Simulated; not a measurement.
# F6Cr2K2, a composed functional: a self-consistent calculation at fixed positions

Program: an electronic-structure code (development build), plane waves with its own PAW datasets. The cell is a slab in vacuum. It was generated, and needn't be a real material.

## Input

Lengths are in Å, energies in eV and positions fractional. Keys for the starting density, mixing and convergence are left out.

```yaml
crystal:
  lattice:
    - [5.84778, 0.0, 0.0]
    - [-0.37707, -5.818967, 0.0]
    - [0.0, 0.0, 13.488547]
  atoms:
    - { symbol: F, position: [0.361722, 0.316108, 0.072469] }
    - { symbol: F, position: [0.876549, 0.919246, 0.072526] }
    - { symbol: F, position: [0.612423, 0.122019, 0.244756] }
    - { symbol: F, position: [0.115783, 0.610787, 0.217599] }
    - { symbol: F, position: [0.393246, 0.840036, 0.074413] }
    - { symbol: F, position: [0.836014, 0.394796, 0.071235] }
    - { symbol: Cr, position: [0.615916, 0.12019, 0.073954], spin: 3.0 }
    - { symbol: K, position: [0.614411, 0.620609, 0.22904] }
    - { symbol: K, position: [0.113868, 0.113039, 0.232874] }
    - { symbol: Cr, position: [0.126891, 0.61634, 0.076157], spin: 3.0 }
kpoints:
  mp_grid: { grid: [3, 3, 1], shift: [0.5, 0.0, 0.0] }
magnetization:
  spin_polarized: true
scf:
  occupations: { method: fermi_dirac }
hamiltonian:
  pseudopotentials: { kind: paw }
  xc: { exchange: r2scan, correlation: pbe }
basis:
  ecutwfc: 500
```

## Result

- Free energy: -14717.5432 eV per cell, -1471.7543 eV per atom (its zero depends on the PAW datasets)
- Energy extrapolated to zero smearing: -14717.5403 eV per cell
- Valence electrons: 88
- k-points at the start of the run: 5
- Spin: collinear
- Total spin moment of the cell: about 8.0 μB

Electrons near each atom are the smooth valence density's integral over a sphere (radii in Å: F 0.96, Cr 1.40, K 1.40). The spheres may overlap, only waves up to 11 Å⁻¹ are summed, and the values aren't ionic charges. The spin moments are the program's own, from other spheres that don't overlap.

| Atom | Electrons | Spin moment, μB |
|---|---|---|
| F 1 | 6.77 | 0.02 |
| F 2 | 6.75 | 0.02 |
| F 3 | 6.71 | 0.03 |
| F 4 | 6.77 | 0.04 |
| F 5 | 6.79 | 0.02 |
| F 6 | 6.77 | 0.01 |
| Cr 7 | 13.40 | 3.01 |
| K 8 | 7.80 | 0.00 |
| K 9 | 7.81 | 0.00 |
| Cr 10 | 13.21 | 3.05 |

Long-wave Fourier components of the smooth valence density, as its integral over the cell times exp(-iG·r), in electrons:

| h k l | d, Å | Re | Im |
|---|---|---|---|
| 0 0 1 | 13.489 | 53.1 | -55.5 |
| 0 0 2 | 6.744 | 3.24 | -48.7 |
| 1 0 0 | 5.835 | -2.12 | 0.61 |
| 0 1 0 | 5.819 | 1.33 | -1.80 |
| 1 0 1 | 5.356 | -0.93 | 1.04 |
| 1 0 -1 | 5.356 | -1.10 | -1.02 |
| 0 1 1 | 5.343 | -0.53 | -1.26 |
| 0 1 -1 | 5.343 | 0.97 | -0.06 |
| 0 0 3 | 4.496 | -0.40 | -23.1 |
| 1 0 2 | 4.413 | -1.80 | 0.47 |
| 1 0 -2 | 4.413 | 0.35 | 0.48 |
| 0 1 2 | 4.406 | 1.18 | 0.22 |
| 0 1 -2 | 4.406 | -0.27 | -1.68 |
| 1 -1 0 | 4.261 | -21.6 | 0.13 |

This state isn't known to be the ground state.
